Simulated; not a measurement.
# O8LaCu4Ba2, PBE: a self-consistent calculation at fixed positions

Program: an electronic-structure code (development build), plane waves with its own PAW datasets. The cell is a known structure type with other elements put in, then strained and with its atoms displaced. It was generated, and needn't be a real material.

## Input

Lengths are in Å, energies in eV and positions fractional. Keys for the starting density, mixing and convergence are left out.

```yaml
crystal:
  lattice:
    - [-4.073938, -0.105868, -0.123676]
    - [-0.106704, -3.9449, -0.194334]
    - [0.491547, 2.655599, 13.698707]
  atoms:
    - { symbol: O, position: [0.030473, 0.161418, 0.29888] }
    - { symbol: O, position: [0.989237, 0.874186, 0.714387] }
    - { symbol: O, position: [0.001071, 0.748541, 0.457509] }
    - { symbol: O, position: [0.063145, 0.292621, 0.559148] }
    - { symbol: La, position: [0.505453, 0.499894, 0.992489] }
    - { symbol: Cu, position: [0.021135, 0.107899, 0.128334] }
    - { symbol: Cu, position: [0.052117, 0.934747, 0.882278] }
    - { symbol: O, position: [0.502573, 0.050332, 0.10061] }
    - { symbol: O, position: [0.466246, 0.949404, 0.918056] }
    - { symbol: Ba, position: [0.462797, 0.603621, 0.277138] }
    - { symbol: Ba, position: [0.429013, 0.359384, 0.726576] }
    - { symbol: O, position: [0.002513, 0.561162, 0.108645] }
    - { symbol: O, position: [0.072051, 0.422187, 0.905889] }
    - { symbol: Cu, position: [0.023014, 0.218125, 0.425326] }
    - { symbol: Cu, position: [0.029965, 0.718531, 0.567155] }
kpoints:
  mp_grid: { grid: [5, 5, 2], shift: [0.0, 0.0, 0.5] }
magnetization:
  spin_polarized: false
scf:
  occupations: { method: fermi_dirac }
  lower_state_search: "off"
hamiltonian:
  pseudopotentials: { kind: paw }
  xc: pbe
basis:
  ecutwfc: 420
```

## Result

- Free energy: -49188.2879 eV per cell, -3279.2192 eV per atom (its zero depends on the PAW datasets)
- Energy extrapolated to zero smearing: -49188.1933 eV per cell
- Valence electrons: 155
- k-points at the start of the run: 25
- Spin: not polarised

Electrons near each atom are the smooth valence density's integral over a sphere (radii in Å: O 0.95, La 1.40, Cu 1.40, Ba 1.40). The spheres may overlap, only waves up to 11 Å⁻¹ are summed, and the values aren't ionic charges.

| Atom | Electrons |
|---|---|
| O 1 | 5.68 |
| O 2 | 5.58 |
| O 3 | 5.84 |
| O 4 | 5.77 |
| La 5 | 8.67 |
| Cu 6 | 18.78 |
| Cu 7 | 19.29 |
| O 8 | 5.62 |
| O 9 | 5.81 |
| Ba 10 | 7.37 |
| Ba 11 | 7.41 |
| O 12 | 5.63 |
| O 13 | 5.75 |
| Cu 14 | 19.67 |
| Cu 15 | 20.68 |

Long-wave Fourier components of the smooth valence density, as its integral over the cell times exp(-iG·r), in electrons:

| h k l | d, Å | Re | Im |
|---|---|---|---|
| 0 0 1 | 13.534 | 5.58 | -1.48 |
| 0 0 2 | 6.767 | 24.4 | 1.11 |
| 0 0 3 | 4.511 | -21.4 | 3.18 |
| 1 0 0 | 4.064 | 66.7 | -22.0 |
| 1 0 -1 | 3.957 | -27.9 | 0.96 |
| 0 1 -1 | 3.941 | 36.8 | -1.88 |
| 0 1 0 | 3.834 | 19.3 | -5.47 |
| 1 0 1 | 3.831 | -18.8 | -1.90 |
| 0 1 -2 | 3.735 | -8.83 | -3.15 |
| 1 0 -2 | 3.578 | 15.6 | -2.29 |
| 0 1 1 | 3.479 | -6.79 | -3.42 |
| 1 0 2 | 3.397 | 24.3 | -3.44 |
| 0 0 4 | 3.384 | -31.3 | 5.66 |
| 0 1 -3 | 3.336 | 13.1 | 4.87 |

This state isn't known to be the ground state.
